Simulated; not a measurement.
# Se4SnCdPd2, a composed functional: a self-consistent calculation at fixed positions

Program: an electronic-structure code (development build), plane waves with its own PAW datasets. The cell is a known structure type with other elements put in, at an estimated volume. It was generated, and needn't be a real material.

## Input

Lengths are in Å, energies in eV and positions fractional. Keys for the starting density, mixing and convergence are left out.

```yaml
crystal:
  lattice:
    - [0.0, 5.80168852, 0.0]
    - [5.80168852, 0.0, 0.0]
    - [2.90084475, 2.90084475, -5.67066145]
  atoms:
    - { symbol: Se, position: [0.39975, 0.39975, 0.7247] }
    - { symbol: Se, position: [0.60025, 0.12445, 0.2753] }
    - { symbol: Se, position: [0.87555, 0.87555, 0.7247] }
    - { symbol: Se, position: [0.12445, 0.60025, 0.2753] }
    - { symbol: Sn, position: [0.5, 0.5, 0.0] }
    - { symbol: Cd, position: [0.0, 0.0, 0.0] }
    - { symbol: Pd, position: [0.75, 0.25, 0.5] }
    - { symbol: Pd, position: [0.25, 0.75, 0.5] }
kpoints:
  mp_grid: { grid: [4, 4, 3], shift: [0.0, 0.0, 0.5] }
magnetization:
  spin_polarized: false
scf:
  occupations: { method: fermi_dirac }
  lower_state_search: "off"
hamiltonian:
  pseudopotentials: { kind: paw }
  xc: { exchange: { slater: 0.15, rpbe: 0.85 }, correlation: pbe }
basis:
  ecutwfc: 420
```

## Result

- Free energy: -49962.6437 eV per cell, -6245.3305 eV per atom (its zero depends on the PAW datasets)
- Energy extrapolated to zero smearing: -49962.5705 eV per cell
- Valence electrons: 134
- k-points at the start of the run: 17
- Spin: not polarised

Electrons near each atom are the smooth valence density's integral over a sphere (radii in Å: Se 1.40, Sn 1.40, Cd 1.40, Pd 1.40). The spheres may overlap, only waves up to 11 Å⁻¹ are summed, and the values aren't ionic charges.

| Atom | Electrons |
|---|---|
| Se 1 | 15.23 |
| Se 2 | 15.23 |
| Se 3 | 15.23 |
| Se 4 | 15.23 |
| Sn 5 | 12.44 |
| Cd 6 | 18.74 |
| Pd 7 | 17.48 |
| Pd 8 | 17.48 |

Long-wave Fourier components of the smooth valence density, as its integral over the cell times exp(-iG·r), in electrons:

| h k l | d, Å | Re | Im |
|---|---|---|---|
| 0 0 1 | 5.671 | -11.3 | 0.00 |
| 0 1 0 | 5.165 | 3.22 | 0.00 |
| 0 1 1 | 5.165 | 3.22 | 0.00 |
| 1 0 0 | 5.165 | 3.22 | 0.00 |
| 1 0 1 | 5.165 | 3.22 | 0.00 |
| 1 1 1 | 4.102 | -2.09 | 0.00 |
| 1 -1 0 | 4.102 | -2.09 | 0.00 |
| 1 1 0 | 3.324 | 48.1 | 45.4 |
| 1 1 2 | 3.324 | 48.1 | -45.4 |
| 1 -1 1 | 3.324 | 48.1 | 45.4 |
| 1 -1 -1 | 3.324 | 48.1 | -45.4 |
| 0 1 2 | 3.167 | 8.41 | 0.00 |
| 1 0 2 | 3.167 | 8.41 | 0.00 |
| 0 1 -1 | 3.167 | 8.41 | 0.00 |

This state isn't known to be the ground state.
